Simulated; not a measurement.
# Cu2K2O4, PBE +U: a self-consistent calculation at fixed positions

Program: an electronic-structure code (development build), plane waves with its own PAW datasets. The cell matches entry 1530993 of the Crystallography Open Database, at 1.008 times its volume per atom.

## Input

Lengths are in Å, energies in eV and positions fractional. Keys for the starting density, mixing and convergence are left out.

```yaml
crystal:
  lattice:
    - [2.1930798, 5.8644207, 0.0]
    - [2.1930798, -5.8644207, 0.0]
    - [0.0, 0.0, -5.43081749]
  atoms:
    - { symbol: Cu, position: [0.0059, 0.9941, 0.75] }
    - { symbol: Cu, position: [0.9941, 0.0059, 0.25] }
    - { symbol: K, position: [0.3005, 0.6995, 0.75] }
    - { symbol: K, position: [0.6995, 0.3005, 0.25] }
    - { symbol: O, position: [0.1049, 0.8951, 0.0] }
    - { symbol: O, position: [0.8951, 0.1049, 0.5] }
    - { symbol: O, position: [0.8951, 0.1049, 0.0] }
    - { symbol: O, position: [0.1049, 0.8951, 0.5] }
kpoints:
  mp_grid: { grid: [5, 5, 4], shift: [0.0, 0.0, 0.5] }
magnetization:
  spin_polarized: true
scf:
  occupations: { method: fermi_dirac }
hamiltonian:
  pseudopotentials: { kind: paw }
  xc: pbe
  hubbard:
    projectors: all-electron-ortho-atomic
    sites: [{ species: Cu, l: d, u_eff: 2.15 }]
basis:
  ecutwfc: 420
```

## Result

- Free energy: -18592.6325 eV per cell, -2324.0791 eV per atom (its zero depends on the PAW datasets)
- Energy extrapolated to zero smearing: -18592.6309 eV per cell
- Valence electrons: 80
- k-points at the start of the run: 18
- Spin: collinear, with every site's spin moment under 0.01 μB

Electrons near each atom are the smooth valence density's integral over a sphere (radii in Å: Cu 1.40, K 1.40, O 0.95). The spheres may overlap, only waves up to 11 Å⁻¹ are summed, and the values aren't ionic charges.

| Atom | Electrons |
|---|---|
| Cu 1 | 19.88 |
| Cu 2 | 19.88 |
| K 3 | 7.86 |
| K 4 | 7.86 |
| O 5 | 5.63 |
| O 6 | 5.63 |
| O 7 | 5.63 |
| O 8 | 5.63 |

Long-wave Fourier components of the smooth valence density, as its integral over the cell times exp(-iG·r), in electrons:

| h k l | d, Å | Re | Im |
|---|---|---|---|
| 1 -1 0 | 5.864 | 28.4 | 0.00 |
| 0 1 0 | 4.108 | 44.7 | 0.00 |
| 1 0 0 | 4.108 | 44.7 | 0.00 |
| 1 -1 1 | 3.985 | -5.06 | 0.00 |
| 1 -1 -1 | 3.985 | 5.06 | 0.00 |
| 0 1 1 | 3.276 | -11.5 | 0.00 |
| 0 1 -1 | 3.276 | 11.5 | 0.00 |
| 1 0 1 | 3.276 | 11.5 | 0.00 |
| 1 0 -1 | 3.276 | -11.5 | 0.00 |
| 2 -2 0 | 2.932 | 15.4 | 0.00 |
| 1 -2 0 | 2.918 | 29.2 | 0.00 |
| 2 -1 0 | 2.918 | 29.2 | 0.00 |
| 0 0 2 | 2.715 | -19.8 | 0.00 |
| 2 -2 1 | 2.580 | 12.3 | 0.00 |

This state isn't known to be the ground state.
